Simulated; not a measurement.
# O2Fe2Cs2, a composed functional: a self-consistent calculation at fixed positions

Program: an electronic-structure code (development build), plane waves with its own PAW datasets. The cell is a known structure type with other elements put in, at an estimated volume. It was generated, and needn't be a real material.

## Input

Lengths are in Å, energies in eV and positions fractional. Keys for the starting density, mixing and convergence are left out.

```yaml
crystal:
  lattice:
    - [5.89748614, 0.0, 0.0]
    - [2.94874307, -5.11768644, 0.0]
    - [0.0, 0.0, -5.08469555]
  atoms:
    - { symbol: O, position: [0.8739, 0.2522, 0.75], spin: 0.0 }
    - { symbol: O, position: [0.1261, 0.7478, 0.25], spin: 0.0 }
    - { symbol: Fe, position: [0.0, 0.0, 0.0], spin: 4.0 }
    - { symbol: Fe, position: [0.0, 0.0, 0.5], spin: 4.0 }
    - { symbol: Cs, position: [0.3285, 0.343, 0.75], spin: 0.0 }
    - { symbol: Cs, position: [0.6715, 0.657, 0.25], spin: 0.0 }
kpoints:
  mp_grid: { grid: [4, 4, 4], shift: [0, 0, 0] }
magnetization:
  spin_polarized: true
scf:
  occupations: { method: fermi_dirac, width: 0.0126 }
hamiltonian:
  pseudopotentials: { kind: paw }
  xc:
    exchange: pbe
    correlation: pbe
    exx: { coeff: 0.223, omega: 0.221 }
basis:
  ecutwfc: 420
```

## Result

- Free energy: -21444.4105 eV per cell, -3574.0684 eV per atom (its zero depends on the PAW datasets)
- Energy extrapolated to zero smearing: -21444.4105 eV per cell
- Valence electrons: 62
- k-points at the start of the run: 21
- Spin: collinear
- Total spin moment of the cell: about 0.0 μB

Electrons near each atom are the smooth valence density's integral over a sphere (radii in Å: O 0.95, Fe 1.40, Cs 1.40). The spheres may overlap, only waves up to 11 Å⁻¹ are summed, and the values aren't ionic charges. The spin moments are the program's own, from other spheres that don't overlap.

| Atom | Electrons | Spin moment, μB |
|---|---|---|
| O 1 | 5.75 | 0.00 |
| O 2 | 5.75 | 0.00 |
| Fe 3 | 16.19 | 2.60 |
| Fe 4 | 16.19 | -2.60 |
| Cs 5 | 6.71 | 0.00 |
| Cs 6 | 6.71 | 0.00 |

Long-wave Fourier components of the smooth valence density, as its integral over the cell times exp(-iG·r), in electrons:

| h k l | d, Å | Re | Im |
|---|---|---|---|
| 0 1 0 | 5.118 | 21.3 | 0.00 |
| 1 0 0 | 5.110 | 30.3 | 0.00 |
| 1 1 0 | 5.110 | 30.3 | 0.00 |
| 0 1 1 | 3.607 | 16.8 | 0.00 |
| 0 1 -1 | 3.607 | -16.8 | 0.00 |
| 1 0 1 | 3.604 | 0.14 | 0.00 |
| 1 0 -1 | 3.604 | -0.12 | 0.00 |
| 1 1 1 | 3.604 | -0.14 | 0.00 |
| 1 1 -1 | 3.604 | 0.12 | 0.00 |
| 1 2 0 | 2.953 | 21.8 | 0.00 |
| 1 -1 0 | 2.953 | 21.8 | 0.00 |
| 2 1 0 | 2.949 | 37.0 | 0.00 |
| 0 2 0 | 2.559 | 11.0 | 0.00 |
| 2 0 0 | 2.555 | 18.1 | 0.00 |

This state isn't known to be the ground state.
